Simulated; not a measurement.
# Zr2O4, PBE with spin-orbit coupling: a self-consistent calculation at fixed positions

Program: an electronic-structure code (development build), plane waves with its own PAW datasets. The cell matches entry 2300612 of the Crystallography Open Database, at 1.024 times its volume per atom.

## Input

Lengths are in Å, energies in eV and positions fractional. Keys for the starting density, mixing and convergence are left out.

```yaml
crystal:
  lattice:
    - [3.62486244, 0.0, 0.0]
    - [0.0, 3.62486244, 0.0]
    - [0.0, 0.0, 5.21840684]
  atoms:
    - { symbol: Zr, position: [0.0, 0.0, 0.0] }
    - { symbol: Zr, position: [0.5, 0.5, 0.5] }
    - { symbol: O, position: [0.0, 0.5, 0.203] }
    - { symbol: O, position: [0.0, 0.5, 0.703] }
    - { symbol: O, position: [0.5, 0.0, 0.297] }
    - { symbol: O, position: [0.5, 0.0, 0.797] }
kpoints:
  mp_grid: { grid: [5, 5, 4], shift: [0.0, 0.0, 0.5] }
magnetization:
  noncollinear: true
  spin_orbit: true
scf:
  occupations: { method: fermi_dirac, width: 0.0155 }
hamiltonian:
  pseudopotentials: { kind: paw_fr }
  xc: pbe
basis:
  ecutwfc: 420
```

## Result

- Free energy: -10649.5428 eV per cell, -1774.9238 eV per atom (its zero depends on the PAW datasets)
- Energy extrapolated to zero smearing: -10649.5428 eV per cell
- Valence electrons: 48
- k-points at the start of the run: 12
- Spin: spinor wavefunctions, with every site's spin moment under 0.01 μB

Electrons near each atom are the smooth valence density's integral over a sphere (radii in Å: Zr 1.40, O 0.95). The spheres may overlap, only waves up to 11 Å⁻¹ are summed, and the values aren't ionic charges.

| Atom | Electrons |
|---|---|
| Zr 1 | 10.20 |
| Zr 2 | 10.20 |
| O 3 | 5.78 |
| O 4 | 5.78 |
| O 5 | 5.78 |
| O 6 | 5.78 |

Long-wave Fourier components of the smooth valence density, as its integral over the cell times exp(-iG·r), in electrons:

| h k l | d, Å | Re | Im |
|---|---|---|---|
| 0 1 1 | 2.977 | 11.6 | 0.00 |
| 0 1 -1 | 2.977 | 11.6 | 0.00 |
| 1 0 1 | 2.977 | 11.6 | 0.00 |
| 1 0 -1 | 2.977 | 11.6 | 0.00 |
| 0 0 2 | 2.609 | -3.74 | 0.00 |
| 1 1 0 | 2.563 | -6.62 | 0.00 |
| 1 -1 0 | 2.563 | -6.62 | 0.00 |
| 0 1 2 | 2.118 | 0.00 | 7.42 |
| 0 1 -2 | 2.118 | 0.00 | -7.42 |
| 1 0 2 | 2.118 | 0.00 | -7.42 |
| 1 0 -2 | 2.118 | 0.00 | 7.42 |
| 1 1 2 | 1.829 | 14.1 | 0.00 |
| 1 1 -2 | 1.829 | 14.1 | 0.00 |
| 1 -1 2 | 1.829 | 14.1 | 0.00 |

This state isn't known to be the ground state.
